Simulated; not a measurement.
# Mg4O4H4F4, a composed functional: a self-consistent calculation at fixed positions

Program: an electronic-structure code (development build), plane waves with its own PAW datasets. The cell is strained, with displaced atoms. It was generated, and needn't be a real material.

## Input

Lengths are in Å, energies in eV and positions fractional. Keys for the starting density, mixing and convergence are left out.

```yaml
crystal:
  lattice:
    - [10.020242, 0.09853, 0.018077]
    - [0.029883, 3.067946, 0.03162]
    - [0.008345, 0.048125, 4.808886]
  atoms:
    - { symbol: Mg, position: [0.130205, 0.75213, 0.517167] }
    - { symbol: Mg, position: [0.366289, 0.253317, 0.013449] }
    - { symbol: Mg, position: [0.638216, 0.743411, 0.991193] }
    - { symbol: Mg, position: [0.868095, 0.252569, 0.487328] }
    - { symbol: O, position: [0.453544, 0.742382, 0.776155] }
    - { symbol: O, position: [0.047964, 0.250997, 0.280513] }
    - { symbol: O, position: [0.94885, 0.749881, 0.720723] }
    - { symbol: O, position: [0.548954, 0.247333, 0.221567] }
    - { symbol: H, position: [0.92322, 0.751624, 0.90982] }
    - { symbol: H, position: [0.580803, 0.251085, 0.416176] }
    - { symbol: H, position: [0.423176, 0.748031, 0.585059] }
    - { symbol: H, position: [0.075402, 0.26216, 0.092708] }
    - { symbol: F, position: [0.206483, 0.236659, 0.755618] }
    - { symbol: F, position: [0.294845, 0.750878, 0.253081] }
    - { symbol: F, position: [0.698958, 0.25388, 0.759696] }
    - { symbol: F, position: [0.797441, 0.752063, 0.248764] }
kpoints:
  mp_grid: { grid: [2, 6, 4], shift: [0.5, 0.5, 0.0] }
magnetization:
  spin_polarized: false
scf:
  occupations: { method: fermi_dirac }
  lower_state_search: "off"
hamiltonian:
  pseudopotentials: { kind: paw }
  xc: { exchange: rpbe, correlation: pbe }
basis:
  ecutwfc: 420
```

## Result

- Free energy: -13305.6307 eV per cell, -831.6019 eV per atom (its zero depends on the PAW datasets)
- Energy extrapolated to zero smearing: -13305.6307 eV per cell
- Valence electrons: 96
- k-points at the start of the run: 24
- Spin: not polarised

Electrons near each atom are the smooth valence density's integral over a sphere (radii in Å: Mg 1.40, O 0.95, H 0.66, F 0.96). The spheres may overlap, only waves up to 11 Å⁻¹ are summed, and the values aren't ionic charges.

| Atom | Electrons |
|---|---|
| Mg 1 | 9.59 |
| Mg 2 | 9.59 |
| Mg 3 | 9.71 |
| Mg 4 | 9.61 |
| O 5 | 5.92 |
| O 6 | 5.96 |
| O 7 | 5.97 |
| O 8 | 5.91 |
| H 9 | 1.12 |
| H 10 | 1.00 |
| H 11 | 1.05 |
| H 12 | 1.12 |
| F 13 | 6.78 |
| F 14 | 6.78 |
| F 15 | 6.79 |
| F 16 | 6.78 |

Long-wave Fourier components of the smooth valence density, as its integral over the cell times exp(-iG·r), in electrons:

| h k l | d, Å | Re | Im |
|---|---|---|---|
| 1 0 0 | 10.019 | 0.16 | 0.33 |
| 2 0 0 | 5.009 | -5.16 | -0.07 |
| 0 0 1 | 4.808 | 0.37 | 0.00 |
| 1 0 1 | 4.340 | -23.0 | 0.28 |
| 1 0 -1 | 4.329 | -23.4 | 0.59 |
| 2 0 1 | 3.474 | 1.70 | -0.27 |
| 2 0 -1 | 3.463 | -4.60 | -0.49 |
| 3 0 0 | 3.340 | 0.93 | 0.49 |
| 0 1 0 | 3.067 | -0.25 | 0.02 |
| 1 1 0 | 2.949 | 0.14 | -0.20 |
| 1 -1 0 | 2.917 | 0.95 | -1.17 |
| 3 0 1 | 2.747 | 20.1 | -0.45 |
| 3 0 -1 | 2.739 | 20.7 | -0.35 |
| 2 1 0 | 2.639 | 3.81 | -0.63 |

This state isn't known to be the ground state.
